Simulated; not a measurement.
# O8Te2S2, r2SCAN: a self-consistent calculation at fixed positions

Program: an electronic-structure code (development build), plane waves with its own PAW datasets. The cell is a known structure type with other elements put in, then strained and with its atoms displaced. It was generated, and needn't be a real material.

## Input

Lengths are in Å, energies in eV and positions fractional. Keys for the starting density, mixing and convergence are left out.

```yaml
crystal:
  lattice:
    - [4.249244, -0.061838, 0.012696]
    - [-0.176126, 6.623603, 0.060099]
    - [-2.014006, -3.229854, 6.005999]
  atoms:
    - { symbol: O, position: [0.365796, 0.783999, 0.208185] }
    - { symbol: Te, position: [0.35885, 0.113271, 0.226984] }
    - { symbol: O, position: [0.826073, 0.260419, 0.492549] }
    - { symbol: O, position: [0.685078, 0.060641, 0.103415] }
    - { symbol: O, position: [0.347099, 0.428548, 0.221122] }
    - { symbol: O, position: [0.836964, 0.747064, 0.502304] }
    - { symbol: S, position: [0.884187, 0.375325, 0.759234] }
    - { symbol: Te, position: [0.623536, 0.881156, 0.776953] }
    - { symbol: O, position: [0.090072, 0.957499, 0.900394] }
    - { symbol: O, position: [0.645697, 0.582277, 0.781726] }
    - { symbol: O, position: [0.62721, 0.192459, 0.775115] }
    - { symbol: S, position: [0.621691, 0.620177, 0.245297] }
kpoints:
  mp_grid: { grid: [5, 3, 3], shift: [0.0, 0.5, 0.0] }
magnetization:
  spin_polarized: false
scf:
  occupations: { method: fermi_dirac, width: 0.0163 }
  lower_state_search: "off"
hamiltonian:
  pseudopotentials: { kind: paw }
  xc: r2scan
basis:
  ecutwfc: 500
```

## Result

- Free energy: -20340.4447 eV per cell, -1695.0371 eV per atom (its zero depends on the PAW datasets)
- Energy extrapolated to zero smearing: -20340.4447 eV per cell
- Valence electrons: 92
- k-points at the start of the run: 23
- Spin: not polarised

Electrons near each atom are the smooth valence density's integral over a sphere (radii in Å: O 0.95, Te 1.40, S 1.32). The spheres may overlap, only waves up to 11 Å⁻¹ are summed, and the values aren't ionic charges.

| Atom | Electrons |
|---|---|
| O 1 | 5.83 |
| Te 2 | 14.52 |
| O 3 | 5.78 |
| O 4 | 5.91 |
| O 5 | 5.84 |
| O 6 | 5.81 |
| S 7 | 6.48 |
| Te 8 | 14.45 |
| O 9 | 5.85 |
| O 10 | 5.78 |
| O 11 | 5.79 |
| S 12 | 7.13 |

Long-wave Fourier components of the smooth valence density, as its integral over the cell times exp(-iG·r), in electrons:

| h k l | d, Å | Re | Im |
|---|---|---|---|
| 0 0 1 | 6.042 | 6.87 | -0.29 |
| 0 1 0 | 5.849 | 16.6 | 0.27 |
| 0 1 -1 | 5.763 | 18.7 | -0.41 |
| 1 0 0 | 4.015 | -20.5 | 14.1 |
| 1 0 -1 | 3.997 | 18.8 | -14.6 |
| 1 -1 0 | 3.643 | -0.68 | 0.22 |
| 1 1 -1 | 3.509 | -0.95 | 0.58 |
| 0 1 1 | 3.468 | 1.69 | 1.04 |
| 0 1 -2 | 3.414 | 1.14 | -0.44 |
| 0 2 -1 | 3.310 | 30.7 | -0.62 |
| 1 -1 -1 | 3.124 | 7.01 | 2.71 |
| 1 -1 1 | 3.115 | -7.03 | -0.64 |
| 1 1 0 | 3.055 | -8.56 | -2.62 |
| 0 0 2 | 3.021 | -26.8 | 0.05 |

This state isn't known to be the ground state.
